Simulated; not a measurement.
# RbBr, r2SCAN: a self-consistent calculation at fixed positions

Program: an electronic-structure code (development build), plane waves with its own PAW datasets. The cell is a known structure type with other elements put in, at an estimated volume. It was generated, and needn't be a real material.

## Input

Lengths are in Å, energies in eV and positions fractional. Keys for the starting density, mixing and convergence are left out.

```yaml
crystal:
  lattice:
    - [4.34967, 0.0, 0.0]
    - [0.0, 4.34967, 0.0]
    - [0.0, 0.0, 4.34967]
  atoms:
    - { symbol: Rb, position: [0.0, 0.0, 0.0] }
    - { symbol: Br, position: [0.5, 0.5, 0.5] }
kpoints:
  mp_grid: { grid: [4, 4, 4], shift: [0.0, 0.0, 0.0] }
magnetization:
  spin_polarized: false
scf:
  occupations: { method: fermi_dirac }
  lower_state_search: "off"
hamiltonian:
  pseudopotentials: { kind: paw }
  xc: r2scan
basis:
  ecutwfc: 500
```

## Result

- Free energy: -6074.7074 eV per cell, -3037.3537 eV per atom (its zero depends on the PAW datasets)
- Energy extrapolated to zero smearing: -6074.7074 eV per cell
- Valence electrons: 16
- k-points at the start of the run: 10
- Spin: not polarised

Electrons near each atom are the smooth valence density's integral over a sphere (radii in Å: Rb 1.40, Br 1.40). The spheres may overlap, only waves up to 11 Å⁻¹ are summed, and the values aren't ionic charges.

| Atom | Electrons |
|---|---|
| Rb 1 | 7.43 |
| Br 2 | 6.08 |

Long-wave Fourier components of the smooth valence density, as its integral over the cell times exp(-iG·r), in electrons:

| h k l | d, Å | Re | Im |
|---|---|---|---|
| 0 0 1 | 4.350 | 1.12 | 0.00 |
| 0 1 0 | 4.350 | 1.12 | 0.00 |
| 1 0 0 | 4.350 | 1.12 | 0.00 |
| 0 1 1 | 3.076 | 7.33 | 0.00 |
| 0 1 -1 | 3.076 | 7.33 | 0.00 |
| 1 0 1 | 3.076 | 7.33 | 0.00 |
| 1 0 -1 | 3.076 | 7.33 | 0.00 |
| 1 1 0 | 3.076 | 7.33 | 0.00 |
| 1 -1 0 | 3.076 | 7.33 | 0.00 |
| 1 1 1 | 2.511 | 1.37 | 0.00 |
| 1 1 -1 | 2.511 | 1.37 | 0.00 |
| 1 -1 1 | 2.511 | 1.37 | 0.00 |
| 1 -1 -1 | 2.511 | 1.37 | 0.00 |
| 0 0 2 | 2.175 | 3.42 | 0.00 |

This state isn't known to be the ground state.
